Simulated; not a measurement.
# In2O2W2, r2SCAN: a self-consistent calculation at fixed positions

Program: an electronic-structure code (development build), plane waves with its own PAW datasets. The cell is a known structure type with other elements put in, then strained and with its atoms displaced. It was generated, and needn't be a real material.

## Input

Lengths are in Å, energies in eV and positions fractional. Keys for the starting density, mixing and convergence are left out.

```yaml
crystal:
  lattice:
    - [3.739187, -0.016172, -0.047937]
    - [-0.016172, 3.779317, 0.038209]
    - [-0.079605, 0.063451, 6.067432]
  atoms:
    - { symbol: In, position: [0.998827, 0.512421, 0.247465] }
    - { symbol: In, position: [0.465898, 0.998665, 0.806583] }
    - { symbol: O, position: [0.033922, 0.003149, 0.987409] }
    - { symbol: O, position: [0.495651, 0.533967, 0.996114] }
    - { symbol: W, position: [0.974204, 0.50688, 0.680892] }
    - { symbol: W, position: [0.577523, 0.006861, 0.366247] }
kpoints:
  mp_grid: { grid: [5, 5, 3], shift: [0.0, 0.0, 0.0] }
magnetization:
  spin_polarized: false
scf:
  occupations: { method: fermi_dirac }
  lower_state_search: "off"
hamiltonian:
  pseudopotentials: { kind: paw }
  xc: r2scan
basis:
  ecutwfc: 500
```

## Result

- Free energy: -33145.6855 eV per cell, -5524.2809 eV per atom (its zero depends on the PAW datasets)
- Energy extrapolated to zero smearing: -33145.6033 eV per cell
- Valence electrons: 66
- k-points at the start of the run: 38
- Spin: not polarised

Electrons near each atom are the smooth valence density's integral over a sphere (radii in Å: In 1.40, O 0.95, W 1.40). The spheres may overlap, only waves up to 11 Å⁻¹ are summed, and the values aren't ionic charges.

| Atom | Electrons |
|---|---|
| In 1 | 11.85 |
| In 2 | 12.10 |
| O 3 | 5.68 |
| O 4 | 5.65 |
| W 5 | 12.24 |
| W 6 | 12.32 |

Long-wave Fourier components of the smooth valence density, as its integral over the cell times exp(-iG·r), in electrons:

| h k l | d, Å | Re | Im |
|---|---|---|---|
| 0 0 1 | 6.065 | 2.23 | 1.76 |
| 0 1 0 | 3.779 | 0.17 | 1.73 |
| 1 0 0 | 3.738 | 1.04 | 2.76 |
| 0 1 1 | 3.237 | 0.78 | 3.85 |
| 1 0 -1 | 3.220 | -4.68 | -1.77 |
| 0 1 -1 | 3.178 | 0.80 | -1.88 |
| 1 0 1 | 3.146 | 1.97 | -7.71 |
| 0 0 2 | 3.033 | -9.84 | 7.33 |
| 1 -1 0 | 2.668 | -17.1 | -0.35 |
| 1 1 0 | 2.647 | -16.7 | -0.31 |
| 1 -1 -1 | 2.473 | 7.57 | -0.98 |
| 1 1 -1 | 2.429 | 6.37 | -3.02 |
| 1 1 1 | 2.422 | 15.1 | -4.24 |
| 1 -1 1 | 2.413 | 14.3 | -1.77 |

This state isn't known to be the ground state.
